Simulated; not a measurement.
# Li2Lu2F8, PBE: a self-consistent calculation at fixed positions

Program: an electronic-structure code (development build), plane waves with its own PAW datasets. The cell is a known structure type with other elements put in, then strained and with its atoms displaced. It was generated, and needn't be a real material.

## Input

Lengths are in Å, energies in eV and positions fractional. Keys for the starting density, mixing and convergence are left out.

```yaml
crystal:
  lattice:
    - [0.048228, 4.913204, 0.020967]
    - [5.130934, 0.048228, 0.068327]
    - [2.517209, 2.458507, -5.372835]
  atoms:
    - { symbol: Li, position: [0.341608, 0.12497, 0.768399] }
    - { symbol: Li, position: [0.569462, 0.87512, 0.235985] }
    - { symbol: Lu, position: [0.845811, 0.631692, 0.782772] }
    - { symbol: Lu, position: [0.120564, 0.365737, 0.262497] }
    - { symbol: F, position: [0.10682, 0.744491, 0.937091] }
    - { symbol: F, position: [0.264552, 0.93162, 0.436808] }
    - { symbol: F, position: [0.435879, 0.355116, 0.920768] }
    - { symbol: F, position: [0.79895, 0.665075, 0.429944] }
    - { symbol: F, position: [0.857155, 0.265554, 0.079813] }
    - { symbol: F, position: [0.742488, 0.059308, 0.559662] }
    - { symbol: F, position: [0.534132, 0.692923, 0.048549] }
    - { symbol: F, position: [0.164917, 0.358347, 0.580346] }
kpoints:
  mp_grid: { grid: [4, 4, 4], shift: [0.5, 0.5, 0.0] }
magnetization:
  spin_polarized: false
scf:
  occupations: { method: fermi_dirac }
  lower_state_search: "off"
hamiltonian:
  pseudopotentials: { kind: paw }
  xc: pbe
basis:
  ecutwfc: 420
```

## Result

- Free energy: -36361.5050 eV per cell, -3030.1254 eV per atom (its zero depends on the PAW datasets)
- Energy extrapolated to zero smearing: -36361.5050 eV per cell
- Valence electrons: 112
- k-points at the start of the run: 32
- Spin: not polarised

Electrons near each atom are the smooth valence density's integral over a sphere (radii in Å: Li 1.40, Lu 1.40, F 0.96). The spheres may overlap, only waves up to 11 Å⁻¹ are summed, and the values aren't ionic charges.

| Atom | Electrons |
|---|---|
| Li 1 | 3.60 |
| Li 2 | 4.25 |
| Lu 3 | 23.31 |
| Lu 4 | 23.03 |
| F 5 | 6.79 |
| F 6 | 6.76 |
| F 7 | 6.79 |
| F 8 | 6.72 |
| F 9 | 6.78 |
| F 10 | 6.76 |
| F 11 | 6.85 |
| F 12 | 6.77 |

Long-wave Fourier components of the smooth valence density, as its integral over the cell times exp(-iG·r), in electrons:

| h k l | d, Å | Re | Im |
|---|---|---|---|
| 0 0 1 | 5.416 | 3.04 | 0.41 |
| 0 1 0 | 4.684 | -27.1 | 1.67 |
| 0 1 1 | 4.589 | -33.9 | 3.23 |
| 1 0 0 | 4.487 | 24.4 | 2.42 |
| 1 0 1 | 4.460 | -27.5 | 0.70 |
| 1 1 1 | 3.582 | 0.40 | -0.16 |
| 1 -1 0 | 3.514 | 4.68 | 2.56 |
| 1 1 0 | 3.022 | -35.7 | -4.89 |
| 0 1 -1 | 2.990 | 7.33 | 5.56 |
| 1 -1 1 | 2.965 | 34.8 | 1.02 |
| 1 1 2 | 2.955 | 34.0 | -5.31 |
| 1 -1 -1 | 2.931 | -34.4 | -11.1 |
| 1 0 -1 | 2.921 | 12.8 | 5.09 |
| 0 1 2 | 2.916 | 4.18 | -2.16 |

This state isn't known to be the ground state.
